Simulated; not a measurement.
# BiAgCs2BrCl5, a composed functional: a self-consistent calculation at fixed positions

Program: an electronic-structure code (development build), plane waves with its own PAW datasets. The cell is a crystal's, with a point defect. It was generated, and needn't be a real material.

## Input

Lengths are in Å, energies in eV and positions fractional. Keys for the starting density, mixing and convergence are left out.

```yaml
crystal:
  lattice:
    - [-0.001128, 5.387781, 5.389538]
    - [5.377569, 0.005593, 5.382817]
    - [5.384394, 5.387885, -0.001232]
  atoms:
    - { symbol: Bi, position: [0.000215, 0.99203, 0.021177] }
    - { symbol: Ag, position: [0.482315, 0.501773, 0.521544] }
    - { symbol: Cs, position: [0.766018, 0.737711, 0.725166] }
    - { symbol: Cs, position: [0.276021, 0.227038, 0.242653] }
    - { symbol: Br, position: [0.783187, 0.713701, 0.234402] }
    - { symbol: Cl, position: [0.25202, 0.242815, 0.758178] }
    - { symbol: Cl, position: [0.226872, 0.729903, 0.772818] }
    - { symbol: Cl, position: [0.765678, 0.262381, 0.218084] }
    - { symbol: Cl, position: [0.757317, 0.225795, 0.739801] }
    - { symbol: Cl, position: [0.233072, 0.783796, 0.236235] }
kpoints:
  mp_grid: { grid: [2, 2, 2], shift: [0, 0, 0] }
magnetization:
  spin_polarized: false
scf:
  occupations: { method: fermi_dirac }
hamiltonian:
  pseudopotentials: { kind: paw }
  xc:
    exchange: pbe
    correlation: pbe
    exx: { coeff: 0.287, omega: 0.331 }
basis:
  ecutwfc: 420
```

## Result

The hybrid ran on the mesh above. Its free energy and density were then corrected to a 3×3×3 mesh, by adding the change that a PBE run showed between the two meshes.

- Free energy: -39547.1692 eV per cell, -3954.7169 eV per atom (its zero depends on the PAW datasets)
- Valence electrons: 94
- k-points at the start of the run: 8
- Spin: not polarised

Electrons near each atom are the smooth valence density's integral over a sphere (radii in Å: Bi 1.40, Ag 1.40, Cs 1.40, Br 1.40, Cl 1.28). The spheres may overlap, only waves up to 11 Å⁻¹ are summed, and the values aren't ionic charges.

| Atom | Electrons |
|---|---|
| Bi 1 | 12.70 |
| Ag 2 | 17.91 |
| Cs 3 | 6.68 |
| Cs 4 | 6.68 |
| Br 5 | 6.16 |
| Cl 6 | 6.25 |
| Cl 7 | 6.25 |
| Cl 8 | 6.26 |
| Cl 9 | 6.23 |
| Cl 10 | 6.30 |

Long-wave Fourier components of the smooth valence density, as its integral over the cell times exp(-iG·r), in electrons:

| h k l | d, Å | Re | Im |
|---|---|---|---|
| 0 0 1 | 6.221 | -2.26 | 1.14 |
| 1 0 0 | 6.220 | -1.44 | -2.16 |
| 1 1 1 | 6.219 | -6.60 | -0.69 |
| 0 1 0 | 6.210 | -4.31 | 0.25 |
| 1 1 0 | 5.387 | 27.4 | 2.73 |
| 1 0 1 | 5.385 | 27.1 | -3.16 |
| 0 1 1 | 5.381 | 26.7 | -4.33 |
| 2 1 1 | 3.810 | 23.9 | 0.28 |
| 1 0 -1 | 3.810 | 24.0 | 3.46 |
| 1 1 2 | 3.809 | 22.6 | -4.80 |
| 0 1 -1 | 3.807 | 23.8 | 3.57 |
| 1 -1 0 | 3.804 | 22.6 | -3.33 |
| 1 2 1 | 3.804 | 23.9 | -1.37 |
| 2 1 0 | 3.250 | -2.73 | -1.54 |

This state isn't known to be the ground state.
